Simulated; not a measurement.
# RbF3Nb, r2SCAN with spin-orbit coupling: a self-consistent calculation at fixed positions

Program: an electronic-structure code (development build), plane waves with its own PAW datasets. The cell is a known structure type with other elements put in, then strained and with its atoms displaced. It was generated, and needn't be a real material.

## Input

Lengths are in Å, energies in eV and positions fractional. Keys for the starting density, mixing and convergence are left out.

```yaml
crystal:
  lattice:
    - [4.325518, 0.047475, -0.112711]
    - [0.047475, 4.420135, -0.05773]
    - [-0.112711, -0.05773, 4.165169]
  atoms:
    - { symbol: Rb, position: [0.995797, 0.990757, 0.052813] }
    - { symbol: F, position: [0.503725, 0.495407, 0.971083] }
    - { symbol: F, position: [0.010653, 0.431587, 0.507825] }
    - { symbol: F, position: [0.511831, 0.000627, 0.458836] }
    - { symbol: Nb, position: [0.504164, 0.519527, 0.489207], spin: 1, spin_axis: [-0.02705, -0.01385, 0.99954] }
kpoints:
  mp_grid: { grid: [4, 4, 4], shift: [0.0, 0.0, 0.0] }
magnetization:
  noncollinear: true
  spin_orbit: true
scf:
  occupations: { method: gaussian, width: 0.0642 }
hamiltonian:
  pseudopotentials: { kind: paw_fr }
  xc: r2scan
basis:
  ecutwfc: 500
```

## Result

- Free energy: -10265.1439 eV per cell, -2053.0288 eV per atom (its zero depends on the PAW datasets)
- Energy extrapolated to zero smearing: -10265.1435 eV per cell
- Valence electrons: 43
- k-points at the start of the run: 64
- Spin: spinor wavefunctions
- Total spin moment of the cell: about (-0.1, 0.0, 3.0) μB

Electrons near each atom are the smooth valence density's integral over a sphere (radii in Å: Rb 1.40, F 0.96, Nb 1.40). The spheres may overlap, only waves up to 11 Å⁻¹ are summed, and the values aren't ionic charges. The spin moments are the program's own, under a smooth weight round each atom that overlaps its neighbours', so an atom can show some of a neighbour's spin and they needn't add up to the total.

| Atom | Electrons | Spin moment (x, y, z), μB |
|---|---|---|
| Rb 1 | 7.50 | 0.00, 0.00, 0.02 |
| F 2 | 6.81 | -0.01, -0.01, 0.33 |
| F 3 | 6.76 | -0.01, 0.00, 0.23 |
| F 4 | 6.77 | -0.01, 0.00, 0.23 |
| Nb 5 | 11.52 | -0.05, -0.03, 1.80 |

Long-wave Fourier components of the smooth valence density, as its integral over the cell times exp(-iG·r), in electrons:

| h k l | d, Å | Re | Im |
|---|---|---|---|
| 0 1 0 | 4.418 | -8.99 | -1.35 |
| 1 0 0 | 4.320 | -9.57 | 0.58 |
| 0 0 1 | 4.160 | -9.66 | -2.67 |
| 1 1 0 | 3.121 | 6.21 | -2.24 |
| 1 0 -1 | 3.079 | 5.32 | 0.25 |
| 0 1 -1 | 3.069 | 4.95 | 5.16 |
| 1 -1 0 | 3.058 | 6.34 | 3.33 |
| 0 1 1 | 2.990 | 5.22 | -2.00 |
| 1 0 1 | 2.921 | 5.07 | -0.15 |
| 1 1 -1 | 2.567 | 11.6 | 2.08 |
| 1 -1 -1 | 2.486 | 11.3 | -4.12 |
| 1 -1 1 | 2.441 | 11.2 | -2.94 |
| 1 1 1 | 2.432 | 11.6 | 2.97 |
| 0 2 0 | 2.209 | 18.6 | 2.74 |

This state isn't known to be the ground state.
